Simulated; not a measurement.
# Mo4As7, r2SCAN: a self-consistent calculation at fixed positions

Program: an electronic-structure code (development build), plane waves with its own PAW datasets. The cell is a crystal's, with a point defect. It was generated, and needn't be a real material.

## Input

Lengths are in Å, energies in eV and positions fractional. Keys for the starting density, mixing and convergence are left out.

```yaml
crystal:
  lattice:
    - [0.011674, 6.756136, -0.01854]
    - [4.624805, -1.681015, -0.014478]
    - [-0.734889, 1.706604, -6.780997]
  atoms:
    - { symbol: Mo, position: [0.414878, 0.358142, 0.695662] }
    - { symbol: Mo, position: [0.90296, 0.374655, 0.722005] }
    - { symbol: Mo, position: [0.070126, 0.613349, 0.309268] }
    - { symbol: Mo, position: [0.60375, 0.628813, 0.293488] }
    - { symbol: As, position: [0.092854, 0.248202, 0.954572] }
    - { symbol: As, position: [0.582679, 0.250348, 0.96336] }
    - { symbol: As, position: [0.446926, 0.749599, 0.02216] }
    - { symbol: As, position: [0.286357, 0.808769, 0.611053] }
    - { symbol: As, position: [0.791701, 0.794636, 0.619728] }
    - { symbol: As, position: [0.20726, 0.220244, 0.394365] }
    - { symbol: As, position: [0.71151, 0.211076, 0.404078] }
kpoints:
  mp_grid: { grid: [3, 4, 3], shift: [0.5, 0.5, 0.5] }
magnetization:
  spin_polarized: false
scf:
  occupations: { method: fermi_dirac }
  lower_state_search: "off"
hamiltonian:
  pseudopotentials: { kind: paw }
  xc: r2scan
basis:
  ecutwfc: 500
```

## Result

- Free energy: -53922.0744 eV per cell, -4902.0068 eV per atom (its zero depends on the PAW datasets)
- Energy extrapolated to zero smearing: -53921.9497 eV per cell
- Valence electrons: 161
- k-points at the start of the run: 18
- Spin: not polarised

Electrons near each atom are the smooth valence density's integral over a sphere (radii in Å: Mo 1.40, As 1.40). The spheres may overlap, only waves up to 11 Å⁻¹ are summed, and the values aren't ionic charges.

| Atom | Electrons |
|---|---|
| Mo 1 | 12.75 |
| Mo 2 | 12.65 |
| Mo 3 | 12.50 |
| Mo 4 | 12.46 |
| As 5 | 14.11 |
| As 6 | 14.36 |
| As 7 | 14.16 |
| As 8 | 14.11 |
| As 9 | 14.15 |
| As 10 | 14.10 |
| As 11 | 14.23 |

Long-wave Fourier components of the smooth valence density, as its integral over the cell times exp(-iG·r), in electrons:

| h k l | d, Å | Re | Im |
|---|---|---|---|
| 0 0 1 | 6.779 | -16.5 | 7.42 |
| 1 0 0 | 6.226 | -11.5 | -2.23 |
| 1 0 1 | 5.123 | -12.4 | -2.74 |
| 0 1 0 | 4.603 | -16.2 | -14.4 |
| 1 -1 0 | 4.414 | -3.31 | 7.64 |
| 1 -1 1 | 4.190 | 0.36 | 12.0 |
| 1 0 -1 | 4.188 | -11.7 | -5.02 |
| 0 1 -1 | 4.007 | -7.90 | -12.6 |
| 0 1 1 | 3.636 | 3.39 | -6.63 |
| 0 0 2 | 3.390 | 9.79 | 8.85 |
| 1 -1 -1 | 3.348 | -5.50 | 11.2 |
| 1 0 2 | 3.263 | -12.5 | 0.96 |
| 1 1 0 | 3.250 | -0.02 | -10.5 |
| 2 0 0 | 3.113 | -5.02 | -11.6 |

This state isn't known to be the ground state.
